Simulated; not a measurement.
# LaRbO2, a composed functional: a self-consistent calculation at fixed positions

Program: an electronic-structure code (development build), plane waves with its own PAW datasets. The cell is strained, with displaced atoms. It was generated, and needn't be a real material.

## Input

Lengths are in Å, energies in eV and positions fractional. Keys for the starting density, mixing and convergence are left out.

```yaml
crystal:
  lattice:
    - [3.77411, 0.12739, 0.008772]
    - [-1.776732, 3.279172, -0.094514]
    - [-0.05819, -2.410793, 6.939512]
  atoms:
    - { symbol: La, position: [0.488986, 0.999727, 0.496706] }
    - { symbol: Rb, position: [0.994654, 0.977756, 0.999493] }
    - { symbol: O, position: [0.228285, 0.447113, 0.654619] }
    - { symbol: O, position: [0.759783, 0.537436, 0.33041] }
kpoints:
  mp_grid: { grid: [5, 6, 3], shift: [0.0, 0.0, 0.5] }
magnetization:
  spin_polarized: false
scf:
  occupations: { method: fermi_dirac, width: 0.0602 }
  lower_state_search: "off"
hamiltonian:
  pseudopotentials: { kind: paw }
  xc:
    exchange: { pbe: { weight: 1.0, kappa: 0.994, mu: 0.2558 } }
    correlation: pbesol
basis:
  ecutwfc: 420
```

## Result

- Free energy: -10749.8663 eV per cell, -2687.4666 eV per atom (its zero depends on the PAW datasets)
- Energy extrapolated to zero smearing: -10749.8663 eV per cell
- Valence electrons: 32
- k-points at the start of the run: 46
- Spin: not polarised

Electrons near each atom are the smooth valence density's integral over a sphere (radii in Å: La 1.40, Rb 1.40, O 0.95). The spheres may overlap, only waves up to 11 Å⁻¹ are summed, and the values aren't ionic charges.

| Atom | Electrons |
|---|---|
| La 1 | 8.29 |
| Rb 2 | 7.47 |
| O 3 | 5.63 |
| O 4 | 5.62 |

Long-wave Fourier components of the smooth valence density, as the integral over the cell of the density times exp(-iG·r), in electrons:

| h k l | d, Å | Re | Im |
|---|---|---|---|
| 0 0 1 | 6.872 | -7.52 | -0.46 |
| 0 0 2 | 3.436 | 5.29 | -0.19 |
| 1 0 0 | 3.323 | 0.94 | -0.13 |
| 0 1 -1 | 3.319 | 2.56 | 0.74 |
| 1 0 -1 | 3.230 | 0.41 | 0.44 |
| 1 -1 0 | 3.138 | 1.80 | -0.78 |
| 0 1 0 | 3.123 | -0.39 | 0.18 |
| 1 -1 1 | 3.075 | -0.23 | -0.38 |
| 0 1 -2 | 2.870 | 13.9 | 0.09 |
| 1 0 1 | 2.799 | 14.5 | 1.06 |
| 1 -1 -1 | 2.675 | 13.1 | -0.61 |
| 1 0 -2 | 2.640 | 7.19 | -0.39 |
| 1 -1 2 | 2.563 | 6.62 | -0.13 |
| 0 1 1 | 2.527 | 6.08 | 0.96 |

This state isn't known to be the ground state.
